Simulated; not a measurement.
# TmOs5, PBE: a self-consistent calculation at fixed positions

Program: an electronic-structure code (development build), plane waves with its own PAW datasets. The cell is a known structure type with other elements put in, at an estimated volume. It was generated, and needn't be a real material.

## Input

Lengths are in Å, energies in eV and positions fractional. Keys for the starting density, mixing and convergence are left out.

```yaml
crystal:
  lattice:
    - [0.0, 3.405542, 3.405542]
    - [3.405542, 0.0, 3.405542]
    - [3.405542, 3.405542, 0.0]
  atoms:
    - { symbol: Tm, position: [0.0, 0.0, 0.0] }
    - { symbol: Os, position: [0.625, 0.625, 0.625] }
    - { symbol: Os, position: [0.125, 0.625, 0.625] }
    - { symbol: Os, position: [0.625, 0.625, 0.125] }
    - { symbol: Os, position: [0.625, 0.125, 0.625] }
    - { symbol: Os, position: [0.25, 0.25, 0.25] }
kpoints:
  mp_grid: { grid: [5, 5, 5], shift: [0.0, 0.0, 0.0] }
magnetization:
  spin_polarized: false
scf:
  occupations: { method: fermi_dirac, width: 0.0354 }
  lower_state_search: "off"
hamiltonian:
  pseudopotentials: { kind: paw }
  xc: pbe
basis:
  ecutwfc: 420
```

## Result

- Free energy: -69826.7516 eV per cell, -11637.7919 eV per atom (its zero depends on the PAW datasets)
- Energy extrapolated to zero smearing: -69826.7313 eV per cell
- Valence electrons: 103
- k-points at the start of the run: 10
- Spin: not polarised

Electrons near each atom are the smooth valence density's integral over a sphere (radii in Å: Tm 1.40, Os 1.40). The spheres may overlap, only waves up to 11 Å⁻¹ are summed, and the values aren't ionic charges.

| Atom | Electrons |
|---|---|
| Tm 1 | 21.74 |
| Os 2 | 16.05 |
| Os 3 | 16.05 |
| Os 4 | 16.05 |
| Os 5 | 16.05 |
| Os 6 | 14.98 |

Long-wave Fourier components of the smooth valence density, as its integral over the cell times exp(-iG·r), in electrons:

| h k l | d, Å | Re | Im |
|---|---|---|---|
| 0 0 1 | 3.932 | 2.12 | 4.70 |
| 0 1 0 | 3.932 | 2.12 | 4.70 |
| 1 0 0 | 3.932 | 2.12 | 4.70 |
| 1 1 1 | 3.932 | 2.12 | -4.70 |
| 0 1 1 | 3.405 | 6.78 | 0.00 |
| 1 0 1 | 3.405 | 6.78 | 0.00 |
| 1 1 0 | 3.405 | 6.78 | 0.00 |
| 0 1 -1 | 2.408 | 20.5 | 0.00 |
| 1 0 -1 | 2.408 | 20.5 | 0.00 |
| 1 1 2 | 2.408 | 20.5 | 0.00 |
| 1 2 1 | 2.408 | 20.5 | 0.00 |
| 1 -1 0 | 2.408 | 20.5 | 0.00 |
| 2 1 1 | 2.408 | 20.5 | 0.00 |
| 0 1 2 | 2.054 | 19.3 | 12.9 |

This state isn't known to be the ground state.
